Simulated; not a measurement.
# SnN2Zr, a composed functional: a self-consistent calculation at fixed positions

Program: an electronic-structure code (development build), plane waves with its own PAW datasets. The cell is a known structure type with other elements put in, then strained and with its atoms displaced. It was generated, and needn't be a real material.

## Input

Lengths are in Å, energies in eV and positions fractional. Keys for the starting density, mixing and convergence are left out.

```yaml
crystal:
  lattice:
    - [-0.033967, 3.031841, 2.944267]
    - [3.073499, -0.042403, 2.952703]
    - [3.07481, 3.041587, -0.043713]
  atoms:
    - { symbol: Sn, position: [0.032435, 0.989727, 0.985279] }
    - { symbol: "N", position: [0.272296, 0.230817, 0.221368] }
    - { symbol: "N", position: [0.735437, 0.749479, 0.761139] }
    - { symbol: Zr, position: [0.517174, 0.490626, 0.502098] }
kpoints:
  mp_grid: { grid: [5, 5, 5], shift: [0.0, 0.0, 0.0] }
magnetization:
  spin_polarized: false
scf:
  occupations: { method: fermi_dirac }
  lower_state_search: "off"
hamiltonian:
  pseudopotentials: { kind: paw }
  xc: { exchange: slater, correlation: none }
basis:
  ecutwfc: 420
```

## Result

- Free energy: -10446.7176 eV per cell, -2611.6794 eV per atom (its zero depends on the PAW datasets)
- Energy extrapolated to zero smearing: -10446.6885 eV per cell
- Valence electrons: 36
- k-points at the start of the run: 63
- Spin: not polarised

Electrons near each atom are the smooth valence density's integral over a sphere (radii in Å: Sn 1.40, N 1.02, Zr 1.40). The spheres may overlap, only waves up to 11 Å⁻¹ are summed, and the values aren't ionic charges.

| Atom | Electrons |
|---|---|
| Sn 1 | 12.28 |
| N 2 | 4.57 |
| N 3 | 4.57 |
| Zr 4 | 9.83 |

Long-wave Fourier components of the smooth valence density, as its integral over the cell times exp(-iG·r), in electrons:

| h k l | d, Å | Re | Im |
|---|---|---|---|
| 0 0 1 | 3.530 | 3.22 | 1.00 |
| 0 1 0 | 3.527 | 2.75 | 0.21 |
| 1 0 0 | 3.514 | 1.27 | -1.07 |
| 1 1 1 | 3.462 | 1.80 | -0.02 |
| 0 1 1 | 3.091 | 7.42 | 0.77 |
| 1 0 1 | 3.057 | 7.18 | -1.85 |
| 1 1 0 | 2.970 | 6.95 | -1.65 |
| 1 -1 0 | 2.186 | 13.9 | -2.55 |
| 1 1 2 | 2.162 | 13.8 | 0.66 |
| 1 0 -1 | 2.154 | 13.4 | -2.35 |
| 0 1 -1 | 2.149 | 13.7 | 0.12 |
| 1 2 1 | 2.129 | 13.5 | 0.77 |
| 2 1 1 | 2.112 | 13.2 | -1.66 |
| 1 -1 -1 | 1.864 | 2.77 | -1.41 |

This state isn't known to be the ground state.
